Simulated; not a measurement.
# Tb2Bi4Cl2O8Tl, r2SCAN: a self-consistent calculation at fixed positions

Program: an electronic-structure code (development build), plane waves with its own PAW datasets. The cell is a crystal's, with a point defect. It was generated, and needn't be a real material.

## Input

Lengths are in Å, energies in eV and positions fractional. Keys for the starting density, mixing and convergence are left out.

```yaml
crystal:
  lattice:
    - [8.220048, -0.094314, 0.111456]
    - [-0.047157, 4.11404, 0.013221]
    - [4.238609, -0.016651, 9.570592]
  atoms:
    - { symbol: Tb, position: [0.026328, 0.997564, 0.971865], spin: 6.0 }
    - { symbol: Tb, position: [0.503841, 0.011106, 0.004142], spin: -6.0 }
    - { symbol: Bi, position: [0.395323, 0.489348, 0.702167] }
    - { symbol: Bi, position: [0.872385, 0.478887, 0.731461] }
    - { symbol: Bi, position: [0.068593, 0.543877, 0.279032] }
    - { symbol: Bi, position: [0.610573, 0.495111, 0.264158] }
    - { symbol: Cl, position: [0.249486, 0.975443, 0.526428] }
    - { symbol: Cl, position: [0.761427, 0.001896, 0.494967] }
    - { symbol: O, position: [0.324042, 0.001709, 0.841693] }
    - { symbol: O, position: [0.822624, 0.996897, 0.845891] }
    - { symbol: O, position: [0.081012, 0.52934, 0.834801] }
    - { symbol: O, position: [0.599226, 0.460325, 0.831474] }
    - { symbol: O, position: [0.16364, 0.966643, 0.16885] }
    - { symbol: O, position: [0.680795, 0.979349, 0.1584] }
    - { symbol: O, position: [0.41753, 0.569739, 0.145071] }
    - { symbol: O, position: [0.929201, 0.487372, 0.145279] }
    - { symbol: Tl, position: [0.78896, 0.492231, 0.440121] }
kpoints:
  mp_grid: { grid: [3, 5, 2], shift: [0.0, 0.5, 0.0] }
magnetization:
  spin_polarized: true
scf:
  occupations: { method: fermi_dirac }
hamiltonian:
  pseudopotentials: { kind: paw }
  xc: r2scan
total_charge: 1
basis:
  ecutwfc: 500
```

## Result

- Free energy: -87741.1015 eV per cell, -5161.2413 eV per atom (its zero depends on the PAW datasets)
- Energy extrapolated to zero smearing: -87741.0609 eV per cell
- Valence electrons: 172
- k-points at the start of the run: 16
- Spin: collinear
- Total spin moment of the cell: about 0.0 μB

Electrons near each atom are the smooth valence density's integral over a sphere (radii in Å: Tb 1.40, Bi 1.40, Cl 1.28, O 0.95, Tl 1.40). The spheres may overlap, only waves up to 11 Å⁻¹ are summed, and the values aren't ionic charges. The spin moments are the program's own, from other spheres that don't overlap.

| Atom | Electrons | Spin moment, μB |
|---|---|---|
| Tb 1 | 16.50 | 5.93 |
| Tb 2 | 16.47 | -5.92 |
| Bi 3 | 12.42 | 0.00 |
| Bi 4 | 12.71 | 0.00 |
| Bi 5 | 13.14 | 0.00 |
| Bi 6 | 12.62 | 0.00 |
| Cl 7 | 6.12 | 0.00 |
| Cl 8 | 6.80 | 0.00 |
| O 9 | 5.60 | 0.01 |
| O 10 | 5.63 | 0.00 |
| O 11 | 5.61 | 0.00 |
| O 12 | 5.67 | 0.00 |
| O 13 | 5.63 | 0.00 |
| O 14 | 5.61 | 0.00 |
| O 15 | 5.58 | 0.00 |
| O 16 | 5.64 | 0.00 |
| Tl 17 | 12.39 | 0.00 |

Long-wave Fourier components of the smooth valence density, as its integral over the cell times exp(-iG·r), in electrons:

| h k l | d, Å | Re | Im |
|---|---|---|---|
| 0 0 1 | 9.512 | 27.3 | -0.75 |
| 1 0 1 | 7.619 | 4.14 | -11.2 |
| 1 0 0 | 7.469 | 4.67 | 13.3 |
| 1 0 2 | 5.087 | -10.7 | 13.6 |
| 1 0 -1 | 4.955 | -7.47 | -8.59 |
| 0 0 2 | 4.756 | -12.4 | 6.09 |
| 0 1 0 | 4.113 | -10.8 | 3.24 |
| 2 0 1 | 4.108 | 7.44 | -13.9 |
| 2 0 2 | 3.809 | 14.7 | -0.27 |
| 0 1 1 | 3.785 | 38.8 | 5.56 |
| 0 1 -1 | 3.766 | 25.0 | -4.00 |
| 2 0 0 | 3.735 | 17.8 | 0.61 |
| 1 -1 1 | 3.648 | -1.69 | 10.2 |
| 1 -1 0 | 3.640 | -7.91 | -16.1 |

This state isn't known to be the ground state. An open f shell has many self-consistent states, and a run often ends in a higher one.
